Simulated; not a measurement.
# Se8In8, PBE: a self-consistent calculation at fixed positions

Program: an electronic-structure code (development build), plane waves with its own PAW datasets. The cell is strained, with displaced atoms. It was generated, and needn't be a real material.

## Input

Lengths are in Å, energies in eV and positions fractional. Keys for the starting density, mixing and convergence are left out.

```yaml
crystal:
  lattice:
    - [11.001345, 3.96121, 0.178703]
    - [-0.082323, 8.143151, 0.054525]
    - [0.288937, 0.028287, 4.56381]
  atoms:
    - { symbol: Se, position: [0.158654, 0.173152, 0.468298] }
    - { symbol: Se, position: [0.160651, 0.667035, 0.463991] }
    - { symbol: Se, position: [0.839447, 0.334269, 0.520542] }
    - { symbol: Se, position: [0.838144, 0.834175, 0.499502] }
    - { symbol: Se, position: [0.335048, 0.3341, 0.046349] }
    - { symbol: Se, position: [0.335075, 0.849745, 0.018159] }
    - { symbol: Se, position: [0.656393, 0.183541, 0.966291] }
    - { symbol: Se, position: [0.656748, 0.656619, 0.978422] }
    - { symbol: In, position: [0.379638, 0.067247, 0.612545] }
    - { symbol: In, position: [0.380165, 0.55676, 0.622626] }
    - { symbol: In, position: [0.614371, 0.449667, 0.408806] }
    - { symbol: In, position: [0.619931, 0.945408, 0.376063] }
    - { symbol: In, position: [0.109811, 0.440587, 0.864518] }
    - { symbol: In, position: [0.104089, 0.936231, 0.877718] }
    - { symbol: In, position: [0.892084, 0.052749, 0.127773] }
    - { symbol: In, position: [0.891811, 0.569962, 0.148376] }
kpoints:
  mp_grid: { grid: [2, 3, 4], shift: [0.0, 0.5, 0.5] }
magnetization:
  spin_polarized: false
scf:
  occupations: { method: fermi_dirac }
  lower_state_search: "off"
hamiltonian:
  pseudopotentials: { kind: paw }
  xc: pbe
basis:
  ecutwfc: 420
```

## Result

- Free energy: -88541.5779 eV per cell, -5533.8486 eV per atom (its zero depends on the PAW datasets)
- Energy extrapolated to zero smearing: -88541.5771 eV per cell
- Valence electrons: 232
- k-points at the start of the run: 12
- Spin: not polarised

Electrons near each atom are the smooth valence density's integral over a sphere (radii in Å: Se 1.40, In 1.40). The spheres may overlap, only waves up to 11 Å⁻¹ are summed, and the values aren't ionic charges.

| Atom | Electrons |
|---|---|
| Se 1 | 15.00 |
| Se 2 | 15.01 |
| Se 3 | 15.00 |
| Se 4 | 15.12 |
| Se 5 | 14.97 |
| Se 6 | 14.97 |
| Se 7 | 14.95 |
| Se 8 | 14.96 |
| In 9 | 11.44 |
| In 10 | 11.43 |
| In 11 | 11.46 |
| In 12 | 11.43 |
| In 13 | 11.45 |
| In 14 | 11.46 |
| In 15 | 11.49 |
| In 16 | 11.49 |

Long-wave Fourier components of the smooth valence density, as its integral over the cell times exp(-iG·r), in electrons:

| h k l | d, Å | Re | Im |
|---|---|---|---|
| 1 0 0 | 11.009 | 2.32 | -0.91 |
| 0 1 0 | 7.689 | -1.55 | -1.28 |
| 1 1 0 | 7.584 | 0.06 | 0.94 |
| 1 -1 0 | 5.509 | 2.51 | -3.47 |
| 2 0 0 | 5.505 | -35.9 | -1.40 |
| 2 1 0 | 5.395 | -0.08 | 4.38 |
| 0 0 1 | 4.559 | -3.79 | -4.41 |
| 1 0 1 | 4.332 | 7.39 | -4.76 |
| 1 0 -1 | 4.102 | -33.2 | 1.25 |
| 1 2 0 | 4.071 | -0.82 | 0.73 |
| 1 1 1 | 3.977 | 5.09 | 3.87 |
| 0 1 -1 | 3.946 | -0.41 | 1.91 |
| 2 -1 0 | 3.908 | 1.01 | 2.59 |
| 0 1 1 | 3.898 | 4.69 | -1.03 |

This state isn't known to be the ground state.
